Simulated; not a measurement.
# Ca4C4N4, r2SCAN: a self-consistent calculation at fixed positions

Program: an electronic-structure code (development build), plane waves with its own PAW datasets. The cell is a known structure type with other elements put in, at an estimated volume. It was generated, and needn't be a real material.

## Input

Lengths are in Å, energies in eV and positions fractional. Keys for the starting density, mixing and convergence are left out.

```yaml
crystal:
  lattice:
    - [7.43471, 0.0, 0.0]
    - [0.0, 9.954758, 0.0]
    - [0.0, 0.0, 4.253293]
  atoms:
    - { symbol: Ca, position: [0.471, 0.374, 0.25] }
    - { symbol: Ca, position: [0.529, 0.626, 0.75] }
    - { symbol: Ca, position: [0.971, 0.126, 0.75] }
    - { symbol: Ca, position: [0.029, 0.874, 0.25] }
    - { symbol: C, position: [0.261, 0.19, 0.25] }
    - { symbol: C, position: [0.739, 0.81, 0.75] }
    - { symbol: C, position: [0.761, 0.31, 0.75] }
    - { symbol: C, position: [0.239, 0.69, 0.25] }
    - { symbol: "N", position: [0.142, 0.094, 0.25] }
    - { symbol: "N", position: [0.858, 0.906, 0.75] }
    - { symbol: "N", position: [0.642, 0.406, 0.75] }
    - { symbol: "N", position: [0.358, 0.594, 0.25] }
kpoints:
  mp_grid: { grid: [3, 2, 4], shift: [0.5, 0.5, 0.5] }
magnetization:
  spin_polarized: false
scf:
  occupations: { method: fermi_dirac, width: 0.0216 }
  lower_state_search: "off"
hamiltonian:
  pseudopotentials: { kind: paw }
  xc: r2scan
basis:
  ecutwfc: 500
```

## Result

- Free energy: -9833.5731 eV per cell, -819.4644 eV per atom (its zero depends on the PAW datasets)
- Energy extrapolated to zero smearing: -9833.5672 eV per cell
- Valence electrons: 76
- k-points at the start of the run: 4
- Spin: not polarised

Electrons near each atom are the smooth valence density's integral over a sphere (radii in Å: Ca 1.40, C 1.06, N 1.02). The spheres may overlap, only waves up to 11 Å⁻¹ are summed, and the values aren't ionic charges.

| Atom | Electrons |
|---|---|
| Ca 1 | 8.51 |
| Ca 2 | 8.51 |
| Ca 3 | 8.51 |
| Ca 4 | 8.51 |
| C 5 | 4.06 |
| C 6 | 4.06 |
| C 7 | 4.06 |
| C 8 | 4.06 |
| N 9 | 5.16 |
| N 10 | 5.16 |
| N 11 | 5.16 |
| N 12 | 5.16 |

Long-wave Fourier components of the smooth valence density, as its integral over the cell times exp(-iG·r), in electrons:

| h k l | d, Å | Re | Im |
|---|---|---|---|
| 1 1 0 | 5.957 | 31.8 | 0.00 |
| 1 -1 0 | 5.957 | 31.8 | 0.00 |
| 0 2 0 | 4.977 | -3.38 | 0.00 |
| 1 2 0 | 4.136 | -14.9 | 0.00 |
| 1 -2 0 | 4.136 | 14.9 | 0.00 |
| 2 0 0 | 3.717 | 10.3 | 0.00 |
| 1 0 1 | 3.692 | -27.9 | 0.00 |
| 1 0 -1 | 3.692 | 27.9 | 0.00 |
| 2 1 0 | 3.482 | -0.02 | 0.00 |
| 2 -1 0 | 3.482 | 0.02 | 0.00 |
| 1 1 1 | 3.462 | 13.0 | 0.00 |
| 1 1 -1 | 3.462 | -13.0 | 0.00 |
| 1 -1 1 | 3.462 | -13.0 | 0.00 |
| 1 -1 -1 | 3.462 | 13.0 | 0.00 |

This state isn't known to be the ground state.
